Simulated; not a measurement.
# Re2CdS4, r2SCAN with spin-orbit coupling: a self-consistent calculation at fixed positions

Program: an electronic-structure code (development build), plane waves with its own PAW datasets. The cell is a known structure type with other elements put in, at an estimated volume. It was generated, and needn't be a real material.

## Input

Lengths are in Å, energies in eV and positions fractional. Keys for the starting density, mixing and convergence are left out.

```yaml
crystal:
  lattice:
    - [0.0, 5.424302, 0.0]
    - [5.424302, 0.0, 0.0]
    - [2.712151, 2.712151, -4.899965]
  atoms:
    - { symbol: Re, position: [0.5, 0.5, 0.0], spin: 2, spin_axis: [0.43585, 0.43585, -0.78744] }
    - { symbol: Re, position: [0.75, 0.25, 0.5], spin: 2, spin_axis: [0.43585, 0.43585, -0.78744] }
    - { symbol: Cd, position: [0.0, 0.0, 0.0] }
    - { symbol: S, position: [0.4, 0.41, 0.72] }
    - { symbol: S, position: [0.59, 0.12, 0.28] }
    - { symbol: S, position: [0.88, 0.87, 0.72] }
    - { symbol: S, position: [0.13, 0.6, 0.28] }
kpoints:
  mp_grid: { grid: [4, 4, 4], shift: [0.0, 0.0, 0.0] }
magnetization:
  noncollinear: true
  spin_orbit: true
scf:
  occupations: { method: fermi_dirac, width: 0.1281 }
hamiltonian:
  pseudopotentials: { kind: paw_fr }
  xc: r2scan
basis:
  ecutwfc: 500
```

## Result

- Free energy: -33595.2433 eV per cell, -4799.3205 eV per atom (its zero depends on the PAW datasets)
- Energy extrapolated to zero smearing: -33595.1375 eV per cell
- Valence electrons: 74
- k-points at the start of the run: 64
- Spin: spinor wavefunctions, with every site's spin moment under 0.01 μB

Electrons near each atom are the smooth valence density's integral over a sphere (radii in Å: Re 1.40, Cd 1.40, S 1.32). The spheres may overlap, only waves up to 11 Å⁻¹ are summed, and the values aren't ionic charges.

| Atom | Electrons |
|---|---|
| Re 1 | 13.95 |
| Re 2 | 14.06 |
| Cd 3 | 18.89 |
| S 4 | 5.68 |
| S 5 | 5.68 |
| S 6 | 5.68 |
| S 7 | 5.68 |

Long-wave Fourier components of the smooth valence density, as its integral over the cell times exp(-iG·r), in electrons:

| h k l | d, Å | Re | Im |
|---|---|---|---|
| 0 0 1 | 4.900 | 13.5 | 0.00 |
| 0 1 0 | 4.746 | 4.10 | -11.1 |
| 0 1 1 | 4.746 | 4.10 | 11.1 |
| 1 0 0 | 4.746 | 4.10 | 11.1 |
| 1 0 1 | 4.746 | 4.10 | -11.1 |
| 1 1 1 | 3.836 | 15.4 | 0.00 |
| 1 -1 0 | 3.836 | 15.4 | 0.00 |
| 1 1 0 | 3.020 | 30.1 | 10.3 |
| 1 1 2 | 3.020 | 30.1 | -10.3 |
| 1 -1 1 | 3.020 | 30.1 | 10.3 |
| 1 -1 -1 | 3.020 | 30.1 | -10.3 |
| 0 1 2 | 2.798 | 5.94 | -7.74 |
| 0 1 -1 | 2.798 | 5.94 | 7.74 |
| 1 0 2 | 2.798 | 5.94 | 7.74 |

This state isn't known to be the ground state.
